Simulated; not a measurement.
# Dy2Cl2O4H4, r2SCAN: a self-consistent calculation at fixed positions

Program: an electronic-structure code (development build), plane waves with its own PAW datasets. The cell is a slab in vacuum. It was generated, and needn't be a real material.

## Input

Lengths are in Å, energies in eV and positions fractional. Keys for the starting density, mixing and convergence are left out.

```yaml
crystal:
  lattice:
    - [3.498307, 0.0, 0.0]
    - [0.095824, -6.263375, 0.0]
    - [0.0, 0.0, 19.243939]
  atoms:
    - { symbol: Dy, position: [0.2439, 0.151842, 0.152991], spin: 5.0 }
    - { symbol: Dy, position: [0.745958, 0.640152, 0.078577], spin: -5.0 }
    - { symbol: Cl, position: [0.756408, 0.00796, 0.253401] }
    - { symbol: Cl, position: [0.269434, 0.49295, 0.29584] }
    - { symbol: O, position: [0.757937, 0.021581, 0.088563] }
    - { symbol: O, position: [0.24832, 0.768956, 0.145613] }
    - { symbol: H, position: [0.738876, 0.081602, 0.045522] }
    - { symbol: H, position: [0.256803, 0.709606, 0.189535] }
    - { symbol: O, position: [0.745753, 0.401365, 0.166486] }
    - { symbol: O, position: [0.246902, 0.393904, 0.065365] }
    - { symbol: H, position: [0.767354, 0.474668, 0.209344] }
    - { symbol: H, position: [0.237742, 0.31086, 0.021551] }
kpoints:
  mp_grid: { grid: [5, 3, 1], shift: [0.5, 0.5, 0.0] }
magnetization:
  spin_polarized: true
scf:
  occupations: { method: fermi_dirac }
hamiltonian:
  pseudopotentials: { kind: paw }
  xc: r2scan
basis:
  ecutwfc: 500
```

## Result

- Free energy: -25753.2595 eV per cell, -2146.1050 eV per atom (its zero depends on the PAW datasets)
- Energy extrapolated to zero smearing: -25753.2053 eV per cell
- Valence electrons: 82
- k-points at the start of the run: 8
- Spin: collinear
- Total spin moment of the cell: about 0.4 μB

Electrons near each atom are the smooth valence density's integral over a sphere (radii in Å: Dy 1.40, Cl 1.28, O 0.95, H 0.66). The spheres may overlap, only waves up to 11 Å⁻¹ are summed, and the values aren't ionic charges. The spin moments are the program's own, from other spheres that don't overlap.

| Atom | Electrons | Spin moment, μB |
|---|---|---|
| Dy 1 | 17.81 | 4.91 |
| Dy 2 | 17.87 | -4.71 |
| Cl 3 | 6.23 | 0.03 |
| Cl 4 | 6.03 | 0.35 |
| O 5 | 5.99 | 0.00 |
| O 6 | 5.97 | 0.00 |
| H 7 | 1.23 | 0.00 |
| H 8 | 1.16 | 0.00 |
| O 9 | 5.96 | 0.00 |
| O 10 | 5.91 | 0.00 |
| H 11 | 1.09 | 0.00 |
| H 12 | 1.00 | 0.00 |

Long-wave Fourier components of the smooth valence density, as its integral over the cell times exp(-iG·r), in electrons:

| h k l | d, Å | Re | Im |
|---|---|---|---|
| 0 0 1 | 19.244 | 45.9 | -56.8 |
| 0 0 2 | 9.622 | -6.09 | -51.5 |
| 0 0 3 | 6.415 | -20.1 | -25.3 |
| 0 1 0 | 6.263 | -4.36 | -3.76 |
| 0 1 1 | 5.956 | -9.05 | 0.62 |
| 0 1 -1 | 5.956 | 2.07 | 0.98 |
| 0 1 2 | 5.249 | -9.92 | 7.01 |
| 0 1 -2 | 5.249 | -4.97 | 9.51 |
| 0 0 4 | 4.811 | -21.1 | -11.9 |
| 0 1 3 | 4.481 | -3.96 | 16.0 |
| 0 1 -3 | 4.481 | -17.2 | 1.95 |
| 0 0 5 | 3.849 | -18.9 | 2.27 |
| 0 1 4 | 3.815 | 11.4 | 14.7 |
| 0 1 -4 | 3.815 | -14.5 | -12.0 |

This state isn't known to be the ground state. An open f shell has many self-consistent states, and a run often ends in a higher one.
